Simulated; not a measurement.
# P4Cu2Y2, r2SCAN +U: a self-consistent calculation at fixed positions

Program: an electronic-structure code (development build), plane waves with its own PAW datasets. The cell is disordered. It was generated, and needn't be a real material.

## Input

Lengths are in Å, energies in eV and positions fractional. Keys for the starting density, mixing and convergence are left out.

```yaml
crystal:
  lattice:
    - [4.963353, -1.658203, 0.998164]
    - [0.097292, 5.134259, -0.397819]
    - [0.885166, 0.658914, 5.635861]
  atoms:
    - { symbol: P, position: [0.84637, 0.576107, 0.061277] }
    - { symbol: P, position: [0.169762, 0.755866, 0.694865] }
    - { symbol: Cu, position: [0.449592, 0.259461, 0.365821] }
    - { symbol: Cu, position: [0.198075, 0.907144, 0.154749] }
    - { symbol: "Y", position: [0.961853, 0.371082, 0.437253] }
    - { symbol: "Y", position: [0.654305, 0.769857, 0.737634] }
    - { symbol: P, position: [0.698695, 0.917262, 0.227689] }
    - { symbol: P, position: [0.601076, 0.247405, 0.904695] }
kpoints:
  mp_grid: { grid: [4, 4, 4], shift: [0.5, 0.5, 0.0] }
magnetization:
  spin_polarized: false
scf:
  occupations: { method: fermi_dirac }
  lower_state_search: "off"
hamiltonian:
  pseudopotentials: { kind: paw }
  xc: r2scan
  hubbard:
    projectors: all-electron-ortho-atomic
    sites: [{ species: Cu, l: d, u_eff: 2.73 }]
basis:
  ecutwfc: 500
```

## Result

- Free energy: -24018.7252 eV per cell, -3002.3407 eV per atom (its zero depends on the PAW datasets)
- Energy extrapolated to zero smearing: -24018.6597 eV per cell
- Valence electrons: 80
- k-points at the start of the run: 32
- Spin: not polarised

Electrons near each atom are the smooth valence density's integral over a sphere (radii in Å: P 1.39, Cu 1.40, Y 1.40). The spheres may overlap, only waves up to 11 Å⁻¹ are summed, and the values aren't ionic charges.

| Atom | Electrons |
|---|---|
| P 1 | 5.23 |
| P 2 | 4.76 |
| Cu 3 | 18.67 |
| Cu 4 | 18.74 |
| Y 5 | 9.09 |
| Y 6 | 9.12 |
| P 7 | 4.64 |
| P 8 | 4.86 |

Eigenvalues of the Hubbard occupation matrices (for one spin):

- Cu 3 3d: 0.96 0.97 0.98 0.99 0.99
- Cu 4 3d: 0.96 0.97 0.98 0.99 0.99

Long-wave Fourier components of the smooth valence density, as its integral over the cell times exp(-iG·r), in electrons:

| h k l | d, Å | Re | Im |
|---|---|---|---|
| 0 0 1 | 5.436 | -4.53 | -21.5 |
| 0 1 0 | 4.851 | 8.81 | -2.23 |
| 1 0 0 | 4.803 | -7.74 | -8.02 |
| 1 0 1 | 4.358 | -10.6 | -1.55 |
| 1 -1 0 | 4.182 | -3.02 | -26.5 |
| 0 1 1 | 3.910 | -1.89 | 8.68 |
| 1 -1 1 | 3.594 | -24.6 | -2.82 |
| 0 1 -1 | 3.385 | 21.5 | 25.6 |
| 1 0 -1 | 3.135 | 22.5 | -4.71 |
| 1 -1 -1 | 3.091 | 19.3 | -6.58 |
| 1 1 1 | 2.976 | 13.3 | -16.3 |
| 1 1 0 | 2.955 | 0.39 | 0.80 |
| 1 0 2 | 2.777 | -2.89 | -12.8 |
| 0 0 2 | 2.718 | -9.15 | 2.56 |

This state isn't known to be the ground state.
